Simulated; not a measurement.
# Se8Li4Zn2Sn2, r2SCAN: a self-consistent calculation at fixed positions

Program: an electronic-structure code (development build), plane waves with its own PAW datasets. The cell is a crystal's, with a point defect. It was generated, and needn't be a real material. It carries a charge of -1 e.

## Input

Lengths are in Å, energies in eV and positions fractional. Keys for the starting density, mixing and convergence are left out.

```yaml
crystal:
  lattice:
    - [6.73092, 0.040914, 0.047115]
    - [0.043029, 6.995205, -0.021326]
    - [0.051353, -0.025293, 8.230938]
  atoms:
    - { symbol: Se, position: [0.375679, 0.175515, 0.360176] }
    - { symbol: Li, position: [0.873037, 0.831035, 0.866706] }
    - { symbol: Li, position: [0.329572, 0.678995, 0.098372] }
    - { symbol: Li, position: [0.875997, 0.31013, 0.6086] }
    - { symbol: Zn, position: [0.376981, 0.689849, 0.614341] }
    - { symbol: Zn, position: [0.877424, 0.345698, 0.105806] }
    - { symbol: Sn, position: [0.847248, 0.823377, 0.353377] }
    - { symbol: Sn, position: [0.385357, 0.193278, 0.869376] }
    - { symbol: Se, position: [0.523079, 0.804289, 0.360834] }
    - { symbol: Se, position: [0.971648, 0.177403, 0.849951] }
    - { symbol: Li, position: [0.5293, 0.333389, 0.608678] }
    - { symbol: Se, position: [0.985955, 0.646897, 0.115359] }
    - { symbol: Se, position: [0.461759, 0.816025, 0.869796] }
    - { symbol: Se, position: [0.997959, 0.175897, 0.349683] }
    - { symbol: Se, position: [0.999401, 0.665581, 0.616911] }
    - { symbol: Se, position: [0.506067, 0.322452, 0.120012] }
kpoints:
  mp_grid: { grid: [3, 3, 3], shift: [0.0, 0.5, 0.5] }
magnetization:
  spin_polarized: false
scf:
  occupations: { method: gaussian, width: 0.1096 }
  lower_state_search: "off"
hamiltonian:
  pseudopotentials: { kind: paw }
  xc: r2scan
total_charge: -1
basis:
  ecutwfc: 500
```

## Result

- Free energy: -63374.0057 eV per cell, -3960.8754 eV per atom (its zero depends on the PAW datasets)
- Energy extrapolated to zero smearing: -63373.9879 eV per cell
- Valence electrons: 193
- k-points at the start of the run: 14
- Spin: not polarised

Electrons near each atom are the smooth valence density's integral over a sphere (radii in Å: Se 1.40, Li 1.40, Zn 1.40, Sn 1.40). The spheres may overlap, only waves up to 11 Å⁻¹ are summed, and the values aren't ionic charges.

| Atom | Electrons |
|---|---|
| Se 1 | 15.08 |
| Li 2 | 2.76 |
| Li 3 | 2.98 |
| Li 4 | 2.89 |
| Zn 5 | 11.26 |
| Zn 6 | 11.45 |
| Sn 7 | 12.55 |
| Sn 8 | 12.31 |
| Se 9 | 15.41 |
| Se 10 | 15.12 |
| Li 11 | 2.72 |
| Se 12 | 15.33 |
| Se 13 | 15.16 |
| Se 14 | 15.11 |
| Se 15 | 15.08 |
| Se 16 | 15.25 |

Long-wave Fourier components of the smooth valence density, as the integral over the cell of the density times exp(-iG·r), in electrons:

| h k l | d, Å | Re | Im |
|---|---|---|---|
| 0 0 1 | 8.230 | 3.32 | -18.8 |
| 0 1 0 | 6.995 | 5.13 | -0.30 |
| 1 0 0 | 6.730 | 2.30 | -3.27 |
| 0 1 -1 | 5.346 | 2.23 | -23.4 |
| 0 1 1 | 5.314 | -20.7 | -21.6 |
| 1 0 1 | 5.244 | 12.2 | 2.08 |
| 1 0 -1 | 5.176 | -15.8 | 5.28 |
| 1 1 0 | 4.880 | -16.7 | -8.10 |
| 1 -1 0 | 4.820 | -5.26 | 0.60 |
| 1 1 1 | 4.207 | 13.6 | 11.4 |
| 1 1 -1 | 4.188 | -3.12 | -14.2 |
| 1 -1 1 | 4.185 | -23.5 | -22.5 |
| 1 -1 -1 | 4.135 | 1.43 | 2.13 |
| 0 0 2 | 4.115 | -8.36 | 21.1 |

This state isn't known to be the ground state.
